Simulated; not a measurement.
# Au2Sm2, PBE: a self-consistent calculation at fixed positions

Program: an electronic-structure code (development build), plane waves with its own PAW datasets. The cell is strained, with displaced atoms. It was generated, and needn't be a real material.

## Input

Lengths are in Å, energies in eV and positions fractional. Keys for the starting density, mixing and convergence are left out.

```yaml
crystal:
  lattice:
    - [7.02628, 0.137641, -0.029519]
    - [0.06882, 3.565813, 0.021668]
    - [-0.014759, 0.021668, 3.592693]
  atoms:
    - { symbol: Au, position: [0.990105, 0.023438, 0.97299] }
    - { symbol: Au, position: [0.484268, 0.07813, 0.028176] }
    - { symbol: Sm, position: [0.250506, 0.406312, 0.537645] }
    - { symbol: Sm, position: [0.772391, 0.475502, 0.468577] }
kpoints:
  mp_grid: { grid: [3, 5, 5], shift: [0.0, 0.5, 0.0] }
magnetization:
  spin_polarized: false
scf:
  occupations: { method: fermi_dirac, width: 0.0763 }
  lower_state_search: "off"
hamiltonian:
  pseudopotentials: { kind: paw }
  xc: pbe
basis:
  ecutwfc: 420
```

## Result

- Free energy: -42780.5615 eV per cell, -10695.1404 eV per atom (its zero depends on the PAW datasets)
- Energy extrapolated to zero smearing: -42780.0559 eV per cell
- Valence electrons: 70
- k-points at the start of the run: 38
- Spin: not polarised

Electrons near each atom are the smooth valence density's integral over a sphere (radii in Å: Au 1.40, Sm 1.40). The spheres may overlap, only waves up to 11 Å⁻¹ are summed, and the values aren't ionic charges.

| Atom | Electrons |
|---|---|
| Au 1 | 18.02 |
| Au 2 | 17.99 |
| Sm 3 | 13.93 |
| Sm 4 | 13.83 |

Long-wave Fourier components of the smooth valence density, as its integral over the cell times exp(-iG·r), in electrons:

| h k l | d, Å | Re | Im |
|---|---|---|---|
| 1 0 0 | 7.022 | 1.97 | -0.78 |
| 0 0 1 | 3.592 | 6.74 | 0.29 |
| 0 1 0 | 3.564 | 6.72 | -15.5 |
| 2 0 0 | 3.511 | 6.66 | 7.13 |
| 1 1 0 | 3.229 | -4.11 | 2.16 |
| 1 0 -1 | 3.209 | -4.82 | -4.46 |
| 1 0 1 | 3.187 | 2.37 | 3.56 |
| 1 -1 0 | 3.129 | 4.21 | -5.39 |
| 2 1 0 | 2.551 | 32.6 | -0.01 |
| 0 1 1 | 2.546 | 31.2 | -0.91 |
| 2 0 -1 | 2.522 | 32.1 | 1.47 |
| 0 1 -1 | 2.514 | 30.5 | -1.14 |
| 2 0 1 | 2.500 | 32.8 | 0.72 |
| 2 -1 0 | 2.454 | 28.3 | 1.78 |

This state isn't known to be the ground state.
